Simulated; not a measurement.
# Lu2Mo2La, revPBE: a self-consistent calculation at fixed positions

Program: an electronic-structure code (development build), plane waves with its own PAW datasets. The cell is a known structure type with other elements put in, at an estimated volume. It was generated, and needn't be a real material.

## Input

Lengths are in Å, energies in eV and positions fractional. Keys for the starting density, mixing and convergence are left out.

```yaml
crystal:
  lattice:
    - [0.0, 4.462119, 0.0]
    - [4.462119, 0.0, 0.0]
    - [2.231059, 2.231059, -5.527002]
  atoms:
    - { symbol: Lu, position: [0.75, 0.25, 0.5] }
    - { symbol: Lu, position: [0.25, 0.75, 0.5] }
    - { symbol: Mo, position: [0.378, 0.378, 0.244] }
    - { symbol: Mo, position: [0.622, 0.622, 0.756] }
    - { symbol: La, position: [0.0, 0.0, 0.0] }
kpoints:
  mp_grid: { grid: [4, 4, 3], shift: [0.0, 0.0, 0.0] }
magnetization:
  spin_polarized: false
scf:
  occupations: { method: fermi_dirac, width: 0.1165 }
  lower_state_search: "off"
hamiltonian:
  pseudopotentials: { kind: paw }
  xc: revpbe
basis:
  ecutwfc: 420
```

## Result

- Free energy: -45656.8741 eV per cell, -9131.3748 eV per atom (its zero depends on the PAW datasets)
- Energy extrapolated to zero smearing: -45656.7363 eV per cell
- Valence electrons: 89
- k-points at the start of the run: 17
- Spin: not polarised

Electrons near each atom are the smooth valence density's integral over a sphere (radii in Å: Lu 1.40, Mo 1.40, La 1.40). The spheres may overlap, only waves up to 11 Å⁻¹ are summed, and the values aren't ionic charges.

| Atom | Electrons |
|---|---|
| Lu 1 | 23.49 |
| Lu 2 | 23.49 |
| Mo 3 | 12.94 |
| Mo 4 | 12.94 |
| La 5 | 8.22 |

Long-wave Fourier components of the smooth valence density, as its integral over the cell times exp(-iG·r), in electrons:

| h k l | d, Å | Re | Im |
|---|---|---|---|
| 0 0 1 | 5.527 | -35.2 | 0.00 |
| 0 1 0 | 4.138 | -8.40 | 0.00 |
| 1 0 0 | 4.138 | -8.40 | 0.00 |
| 0 1 1 | 4.138 | -8.40 | 0.00 |
| 1 0 1 | 4.138 | -8.40 | 0.00 |
| 1 -1 0 | 3.155 | -14.8 | 0.00 |
| 1 1 1 | 3.155 | -14.8 | 0.00 |
| 0 1 2 | 2.841 | 13.4 | 0.00 |
| 0 1 -1 | 2.841 | 13.4 | 0.00 |
| 1 0 2 | 2.841 | 13.4 | 0.00 |
| 1 0 -1 | 2.841 | 13.4 | 0.00 |
| 0 0 2 | 2.764 | 22.0 | 0.00 |
| 1 1 0 | 2.740 | 36.4 | 0.00 |
| 1 1 2 | 2.740 | 36.4 | 0.00 |

This state isn't known to be the ground state.
